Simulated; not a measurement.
# SnCl, r2SCAN: a self-consistent calculation at fixed positions

Program: an electronic-structure code (development build), plane waves with its own PAW datasets. The cell is a known structure type with other elements put in, then strained and with its atoms displaced. It was generated, and needn't be a real material.

## Input

Lengths are in Å, energies in eV and positions fractional. Keys for the starting density, mixing and convergence are left out.

```yaml
crystal:
  lattice:
    - [0.061705, 2.915302, 2.924142]
    - [3.089689, -0.039408, 3.025255]
    - [3.048459, 2.975186, 0.001821]
  atoms:
    - { symbol: Sn, position: [0.04426, 0.044803, 0.924037] }
    - { symbol: Cl, position: [0.518228, 0.418101, 0.525991] }
kpoints:
  mp_grid: { grid: [5, 5, 5], shift: [0.5, 0.0, 0.5] }
magnetization:
  spin_polarized: false
scf:
  occupations: { method: cold, width: 0.0537 }
  lower_state_search: "off"
hamiltonian:
  pseudopotentials: { kind: paw }
  xc: r2scan
basis:
  ecutwfc: 500
```

## Result

- Free energy: -7122.1430 eV per cell, -3561.0715 eV per atom (its zero depends on the PAW datasets)
- Energy extrapolated to zero smearing: -7122.1432 eV per cell
- Valence electrons: 21
- k-points at the start of the run: 63
- Spin: not polarised

Electrons near each atom are the smooth valence density's integral over a sphere (radii in Å: Sn 1.40, Cl 1.28). The spheres may overlap, only waves up to 11 Å⁻¹ are summed, and the values aren't ionic charges.

| Atom | Electrons |
|---|---|
| Sn 1 | 12.06 |
| Cl 2 | 6.24 |

Long-wave Fourier components of the smooth valence density, as its integral over the cell times exp(-iG·r), in electrons:

| h k l | d, Å | Re | Im |
|---|---|---|---|
| 0 1 0 | 3.525 | 5.12 | -4.56 |
| 0 0 1 | 3.461 | 3.95 | 4.79 |
| 1 1 1 | 3.461 | 5.01 | -1.69 |
| 1 0 0 | 3.369 | 4.55 | -1.97 |
| 0 1 1 | 3.037 | 11.3 | 2.82 |
| 1 1 0 | 2.971 | 10.0 | -2.84 |
| 1 0 1 | 2.964 | 11.2 | 0.61 |
| 1 2 1 | 2.161 | 6.71 | -0.81 |
| 0 1 -1 | 2.135 | 5.45 | -2.81 |
| 1 1 2 | 2.129 | 6.97 | 2.31 |
| 1 -1 0 | 2.113 | 6.98 | -0.98 |
| 1 0 -1 | 2.088 | 5.66 | -3.70 |
| 2 1 1 | 2.064 | 6.68 | -1.73 |
| 0 2 1 | 1.843 | 4.05 | -1.19 |

This state isn't known to be the ground state.
